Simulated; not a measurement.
# As12Ge4, PBEsol: a self-consistent calculation at fixed positions

Program: an electronic-structure code (development build), plane waves with its own PAW datasets. The cell is a slab in vacuum. It was generated, and needn't be a real material.

## Input

Lengths are in Å, energies in eV and positions fractional. Keys for the starting density, mixing and convergence are left out.

```yaml
crystal:
  lattice:
    - [5.561859, 0.0, 0.0]
    - [-0.570452, 5.54272, 0.0]
    - [0.0, 0.0, 23.68102309]
  atoms:
    - { symbol: As, position: [0.178967, 0.824885, 0.32695177] }
    - { symbol: As, position: [0.059379, 0.939442, 0.55624279] }
    - { symbol: As, position: [0.114339, 0.335712, 0.45013393] }
    - { symbol: As, position: [0.018672, 0.446818, 0.68519586] }
    - { symbol: As, position: [0.677026, 0.884667, 0.45160119] }
    - { symbol: As, position: [0.563751, 0.982203, 0.68828521] }
    - { symbol: As, position: [0.707102, 0.282997, 0.44076509] }
    - { symbol: As, position: [0.608535, 0.378334, 0.6683611] }
    - { symbol: As, position: [0.232434, 0.222628, 0.31171479] }
    - { symbol: As, position: [0.132869, 0.3188, 0.54863555] }
    - { symbol: As, position: [0.78364, 0.753311, 0.31374105] }
    - { symbol: As, position: [0.668614, 0.866787, 0.54611781] }
    - { symbol: Ge, position: [0.709832, 0.282123, 0.32509475] }
    - { symbol: Ge, position: [0.619234, 0.390808, 0.55888926] }
    - { symbol: Ge, position: [0.190935, 0.804397, 0.43884145] }
    - { symbol: Ge, position: [0.077092, 0.920158, 0.67227229] }
kpoints:
  mp_grid: { grid: [3, 3, 1], shift: [0.0, 0.5, 0.0] }
magnetization:
  spin_polarized: false
scf:
  occupations: { method: fermi_dirac }
hamiltonian:
  pseudopotentials: { kind: paw }
  xc: pbesol
basis:
  ecutwfc: 420
efield:
  axis: 3
  dipole_correction: true
```

## Result

- Free energy: -74763.8383 eV per cell, -4672.7399 eV per atom (its zero depends on the PAW datasets)
- Energy extrapolated to zero smearing: -74763.6938 eV per cell
- Valence electrons: 236
- k-points at the start of the run: 5
- Spin: not polarised

Electrons near each atom are the smooth valence density's integral over a sphere (radii in Å: As 1.40, Ge 1.40). The spheres may overlap, only waves up to 11 Å⁻¹ are summed, and the values aren't ionic charges.

| Atom | Electrons |
|---|---|
| As 1 | 14.32 |
| As 2 | 14.54 |
| As 3 | 14.24 |
| As 4 | 13.93 |
| As 5 | 14.35 |
| As 6 | 13.96 |
| As 7 | 14.30 |
| As 8 | 14.25 |
| As 9 | 14.00 |
| As 10 | 14.38 |
| As 11 | 14.03 |
| As 12 | 14.38 |
| Ge 13 | 12.63 |
| Ge 14 | 12.71 |
| Ge 15 | 12.69 |
| Ge 16 | 12.60 |

Long-wave Fourier components of the smooth valence density, as its integral over the cell times exp(-iG·r), in electrons:

| h k l | d, Å | Re | Im |
|---|---|---|---|
| 0 0 1 | 23.681 | -160 | -1.11 |
| 0 0 2 | 11.841 | 17.0 | 0.36 |
| 0 0 3 | 7.894 | 47.2 | 0.97 |
| 0 0 4 | 5.920 | 3.18 | -0.38 |
| 0 1 0 | 5.543 | 18.3 | -15.0 |
| 1 0 0 | 5.533 | 19.0 | 15.5 |
| 0 1 1 | 5.397 | -7.15 | 7.61 |
| 0 1 -1 | 5.397 | -18.6 | 14.1 |
| 1 0 1 | 5.388 | -19.5 | -16.2 |
| 1 0 -1 | 5.388 | -7.34 | -7.18 |
| 0 1 2 | 5.020 | -3.37 | 0.34 |
| 0 1 -2 | 5.020 | 9.25 | -5.98 |
| 1 0 2 | 5.012 | 8.36 | 7.69 |
| 1 0 -2 | 5.012 | -2.80 | 0.65 |

This state isn't known to be the ground state.
